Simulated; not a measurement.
# Pd3In3Y3, PBE with spin-orbit coupling: a self-consistent calculation at fixed positions

Program: an electronic-structure code (development build), plane waves with its own PAW datasets. The cell is a known structure type with other elements put in, at an estimated volume. It was generated, and needn't be a real material.

## Input

Lengths are in Å, energies in eV and positions fractional. Keys for the starting density, mixing and convergence are left out.

```yaml
crystal:
  lattice:
    - [3.807839, 6.595366, 0.0]
    - [-3.807839, 6.595366, 0.0]
    - [0.0, 0.0, 3.68694]
  atoms:
    - { symbol: Pd, position: [0.0, 0.0, 0.5] }
    - { symbol: In, position: [0.245, 0.755, 0.0] }
    - { symbol: In, position: [0.755, 0.0, 0.0] }
    - { symbol: In, position: [0.0, 0.245, 0.0] }
    - { symbol: Pd, position: [0.3333, 0.3334, 0.0] }
    - { symbol: Pd, position: [0.6667, 0.6666, 0.0] }
    - { symbol: "Y", position: [0.585, 0.415, 0.5] }
    - { symbol: "Y", position: [0.415, 0.0, 0.5] }
    - { symbol: "Y", position: [0.0, 0.585, 0.5] }
kpoints:
  mp_grid: { grid: [3, 3, 5], shift: [0.0, 0.0, 0.5] }
magnetization:
  noncollinear: true
  spin_orbit: true
scf:
  occupations: { method: fermi_dirac }
hamiltonian:
  pseudopotentials: { kind: paw_fr }
  xc: pbe
basis:
  ecutwfc: 420
```

## Result

- Free energy: -49279.2991 eV per cell, -5475.4777 eV per atom (its zero depends on the PAW datasets)
- Energy extrapolated to zero smearing: -49279.2146 eV per cell
- Valence electrons: 126
- k-points at the start of the run: 12
- Spin: spinor wavefunctions, with every site's spin moment under 0.01 μB

Electrons near each atom are the smooth valence density's integral over a sphere (radii in Å: Pd 1.40, In 1.40, Y 1.40). The spheres may overlap, only waves up to 11 Å⁻¹ are summed, and the values aren't ionic charges.

| Atom | Electrons |
|---|---|
| Pd 1 | 17.63 |
| In 2 | 11.68 |
| In 3 | 11.68 |
| In 4 | 11.68 |
| Pd 5 | 17.39 |
| Pd 6 | 17.39 |
| Y 7 | 8.91 |
| Y 8 | 8.91 |
| Y 9 | 8.91 |

Long-wave Fourier components of the smooth valence density, as its integral over the cell times exp(-iG·r), in electrons:

| h k l | d, Å | Re | Im |
|---|---|---|---|
| 0 1 0 | 6.595 | 5.50 | 0.00 |
| 1 1 0 | 6.595 | 5.52 | 0.00 |
| 1 0 0 | 6.595 | 5.52 | 0.00 |
| 1 2 0 | 3.808 | 24.2 | 4.99 |
| 1 -1 0 | 3.808 | 24.2 | 4.99 |
| 2 1 0 | 3.808 | 24.2 | -4.99 |
| 0 0 1 | 3.687 | 20.7 | 0.00 |
| 0 2 0 | 3.298 | 3.23 | 0.00 |
| 2 2 0 | 3.298 | 3.20 | 0.00 |
| 2 0 0 | 3.298 | 3.20 | 0.00 |
| 0 1 1 | 3.218 | -12.1 | 0.00 |
| 0 1 -1 | 3.218 | -12.1 | 0.00 |
| 1 0 1 | 3.218 | -12.1 | 0.00 |
| 1 0 -1 | 3.218 | -12.1 | 0.00 |

This state isn't known to be the ground state.
